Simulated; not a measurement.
# Sn4Hf4, a composed functional: a self-consistent calculation at fixed positions

Program: an electronic-structure code (development build), plane waves with its own PAW datasets. The cell is strained, with displaced atoms. It was generated, and needn't be a real material.

## Input

Lengths are in Å, energies in eV and positions fractional. Keys for the starting density, mixing and convergence are left out.

```yaml
crystal:
  lattice:
    - [5.486185, 0.020783, 0.056494]
    - [0.020783, 5.368873, 0.009064]
    - [0.056494, 0.009064, 5.501842]
  atoms:
    - { symbol: Sn, position: [0.850625, 0.878442, 0.881843] }
    - { symbol: Sn, position: [0.617598, 0.13984, 0.339793] }
    - { symbol: Sn, position: [0.363598, 0.672124, 0.133586] }
    - { symbol: Sn, position: [0.187112, 0.369849, 0.614498] }
    - { symbol: Hf, position: [0.182918, 0.157802, 0.12867] }
    - { symbol: Hf, position: [0.365243, 0.820816, 0.65765] }
    - { symbol: Hf, position: [0.650606, 0.357057, 0.854488] }
    - { symbol: Hf, position: [0.824476, 0.646338, 0.355042] }
kpoints:
  mp_grid: { grid: [2, 2, 2], shift: [0, 0, 0] }
magnetization:
  spin_polarized: false
scf:
  occupations: { method: fermi_dirac, width: 0.0129 }
hamiltonian:
  pseudopotentials: { kind: paw }
  xc:
    exchange: pbe
    correlation: pbe
    exx: { coeff: 0.27, omega: 0.249 }
basis:
  ecutwfc: 420
```

## Result

The hybrid ran on the mesh above. Its free energy and density were then corrected to a 4×4×3 mesh, by adding the change that a PBE run showed between the two meshes.

- Free energy: -87001.2281 eV per cell, -10875.1535 eV per atom (its zero depends on the PAW datasets)
- Valence electrons: 160
- k-points at the start of the run: 8
- Spin: not polarised

Electrons near each atom are the smooth valence density's integral over a sphere (radii in Å: Sn 1.40, Hf 1.40). The spheres may overlap, only waves up to 11 Å⁻¹ are summed, and the values aren't ionic charges.

| Atom | Electrons |
|---|---|
| Sn 1 | 12.57 |
| Sn 2 | 12.64 |
| Sn 3 | 12.68 |
| Sn 4 | 12.60 |
| Hf 5 | 24.12 |
| Hf 6 | 24.16 |
| Hf 7 | 24.09 |
| Hf 8 | 24.01 |

Long-wave Fourier components of the smooth valence density, as its integral over the cell times exp(-iG·r), in electrons:

| h k l | d, Å | Re | Im |
|---|---|---|---|
| 0 0 1 | 5.501 | 4.57 | -0.33 |
| 1 0 0 | 5.485 | -13.7 | -1.37 |
| 0 1 0 | 5.369 | -3.28 | 2.64 |
| 1 0 1 | 3.925 | 2.56 | -17.4 |
| 1 1 0 | 3.852 | -3.08 | -19.1 |
| 0 1 1 | 3.848 | 4.45 | -23.0 |
| 1 0 -1 | 3.845 | 0.00 | 14.8 |
| 0 1 -1 | 3.836 | 8.62 | -18.0 |
| 1 -1 0 | 3.822 | 4.29 | -16.4 |
| 1 1 1 | 3.180 | 20.9 | 26.8 |
| 1 -1 1 | 3.157 | 13.4 | -24.0 |
| 1 1 -1 | 3.131 | 22.5 | -30.0 |
| 1 -1 -1 | 3.121 | 26.3 | 15.4 |
| 0 0 2 | 2.751 | -17.8 | -0.36 |

This state isn't known to be the ground state.
